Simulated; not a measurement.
# SrCu2Se4, r2SCAN with spin-orbit coupling: a self-consistent calculation at fixed positions

Program: an electronic-structure code (development build), plane waves with its own PAW datasets. The cell is a known structure type with other elements put in, at an estimated volume. It was generated, and needn't be a real material.

## Input

Lengths are in Å, energies in eV and positions fractional. Keys for the starting density, mixing and convergence are left out.

```yaml
crystal:
  lattice:
    - [0.0, 5.938627, 0.0]
    - [5.938627, 0.0, 0.0]
    - [2.969313, 2.969313, -5.491474]
  atoms:
    - { symbol: Sr, position: [0.0, 0.0, 0.0] }
    - { symbol: Cu, position: [0.0, 0.5, 0.0] }
    - { symbol: Cu, position: [0.5, 0.0, 0.0] }
    - { symbol: Se, position: [0.357, 0.357, 0.7622] }
    - { symbol: Se, position: [0.643, 0.1192, 0.2378] }
    - { symbol: Se, position: [0.8808, 0.8808, 0.7622] }
    - { symbol: Se, position: [0.1192, 0.643, 0.2378] }
kpoints:
  mp_grid: { grid: [4, 4, 4], shift: [0.0, 0.0, 0.5] }
magnetization:
  noncollinear: true
  spin_orbit: true
scf:
  occupations: { method: cold, width: 0.2548 }
hamiltonian:
  pseudopotentials: { kind: paw_fr }
  xc: r2scan
basis:
  ecutwfc: 500
```

## Result

- Free energy: -38704.8022 eV per cell, -5529.2575 eV per atom (its zero depends on the PAW datasets)
- Energy extrapolated to zero smearing: -38704.7994 eV per cell
- Valence electrons: 112
- k-points at the start of the run: 11
- Spin: spinor wavefunctions, with every site's spin moment under 0.01 μB

Electrons near each atom are the smooth valence density's integral over a sphere (radii in Å: Sr 1.40, Cu 1.40, Se 1.40). The spheres may overlap, only waves up to 11 Å⁻¹ are summed, and the values aren't ionic charges.

| Atom | Electrons |
|---|---|
| Sr 1 | 8.93 |
| Cu 2 | 18.48 |
| Cu 3 | 18.48 |
| Se 4 | 15.06 |
| Se 5 | 15.06 |
| Se 6 | 15.06 |
| Se 7 | 15.06 |

Long-wave Fourier components of the smooth valence density, as its integral over the cell times exp(-iG·r), in electrons:

| h k l | d, Å | Re | Im |
|---|---|---|---|
| 0 0 1 | 5.492 | 46.5 | 0.00 |
| 0 1 0 | 5.224 | 10.5 | 0.00 |
| 0 1 1 | 5.224 | 10.5 | 0.00 |
| 1 0 0 | 5.224 | 10.5 | 0.00 |
| 1 0 1 | 5.224 | 10.5 | 0.00 |
| 1 1 1 | 4.199 | -25.7 | 0.00 |
| 1 -1 0 | 4.199 | -25.7 | 0.00 |
| 1 1 0 | 3.336 | -25.0 | 46.0 |
| 1 1 2 | 3.336 | -25.0 | -46.0 |
| 1 -1 1 | 3.336 | -25.0 | 46.0 |
| 1 -1 -1 | 3.336 | -25.0 | -46.0 |
| 0 1 2 | 3.116 | 2.98 | 0.00 |
| 0 1 -1 | 3.116 | 2.98 | 0.00 |
| 1 0 2 | 3.116 | 2.98 | 0.00 |

A later search on this cell and these settings reached a lower state, so the state above isn't the ground state.
